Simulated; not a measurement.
# I3NLi5, PBE: a self-consistent calculation at fixed positions

Program: an electronic-structure code (development build), plane waves with its own PAW datasets. The cell is a crystal's, with a point defect. It was generated, and needn't be a real material.

## Input

Lengths are in Å, energies in eV and positions fractional. Keys for the starting density, mixing and convergence are left out.

```yaml
crystal:
  lattice:
    - [0.048484, 4.81762, 4.727125]
    - [4.909695, 0.058684, 4.716925]
    - [4.993505, 4.89123, -0.025126]
  atoms:
    - { symbol: I, position: [0.996508, 0.006802, 0.989447] }
    - { symbol: I, position: [0.26053, 0.22406, 0.249026] }
    - { symbol: I, position: [0.74739, 0.775619, 0.73258] }
    - { symbol: "N", position: [0.51098, 0.490655, 0.473972] }
    - { symbol: Li, position: [0.67043, 0.314111, 0.681636] }
    - { symbol: Li, position: [0.684174, 0.296077, 0.304882] }
    - { symbol: Li, position: [0.317965, 0.683051, 0.332431] }
    - { symbol: Li, position: [0.688214, 0.667699, 0.327837] }
    - { symbol: Li, position: [0.346754, 0.328124, 0.68139] }
kpoints:
  mp_grid: { grid: [3, 3, 3], shift: [0.0, 0.5, 0.0] }
magnetization:
  spin_polarized: false
scf:
  occupations: { method: fermi_dirac }
  lower_state_search: "off"
hamiltonian:
  pseudopotentials: { kind: paw }
  xc: pbe
basis:
  ecutwfc: 420
```

## Result

- Free energy: -23950.6675 eV per cell, -2661.1853 eV per atom (its zero depends on the PAW datasets)
- Energy extrapolated to zero smearing: -23950.5507 eV per cell
- Valence electrons: 71
- k-points at the start of the run: 14
- Spin: not polarised

Electrons near each atom are the smooth valence density's integral over a sphere (radii in Å: I 1.40, N 1.02, Li 1.40). The spheres may overlap, only waves up to 11 Å⁻¹ are summed, and the values aren't ionic charges.

| Atom | Electrons |
|---|---|
| I 1 | 15.09 |
| I 2 | 15.06 |
| I 3 | 15.06 |
| N 4 | 4.99 |
| Li 5 | 3.17 |
| Li 6 | 3.11 |
| Li 7 | 3.60 |
| Li 8 | 3.39 |
| Li 9 | 3.82 |

Long-wave Fourier components of the smooth valence density, as its integral over the cell times exp(-iG·r), in electrons:

| h k l | d, Å | Re | Im |
|---|---|---|---|
| 0 0 1 | 5.643 | 3.00 | -2.00 |
| 1 1 1 | 5.603 | 2.22 | -2.16 |
| 1 0 0 | 5.532 | 2.97 | 3.00 |
| 0 1 0 | 5.516 | 9.28 | -3.19 |
| 0 1 1 | 4.926 | -1.76 | 0.90 |
| 1 0 1 | 4.824 | -4.74 | 0.31 |
| 1 1 0 | 4.734 | -4.26 | 1.04 |
| 1 1 2 | 3.494 | 38.2 | 5.23 |
| 1 0 -1 | 3.426 | 37.9 | -4.14 |
| 1 2 1 | 3.401 | 37.2 | 2.86 |
| 1 -1 0 | 3.401 | 37.0 | -2.13 |
| 0 1 -1 | 3.384 | 34.2 | -2.98 |
| 2 1 1 | 3.374 | 35.4 | 2.04 |
| 0 1 2 | 2.983 | 3.61 | 0.46 |

This state isn't known to be the ground state.
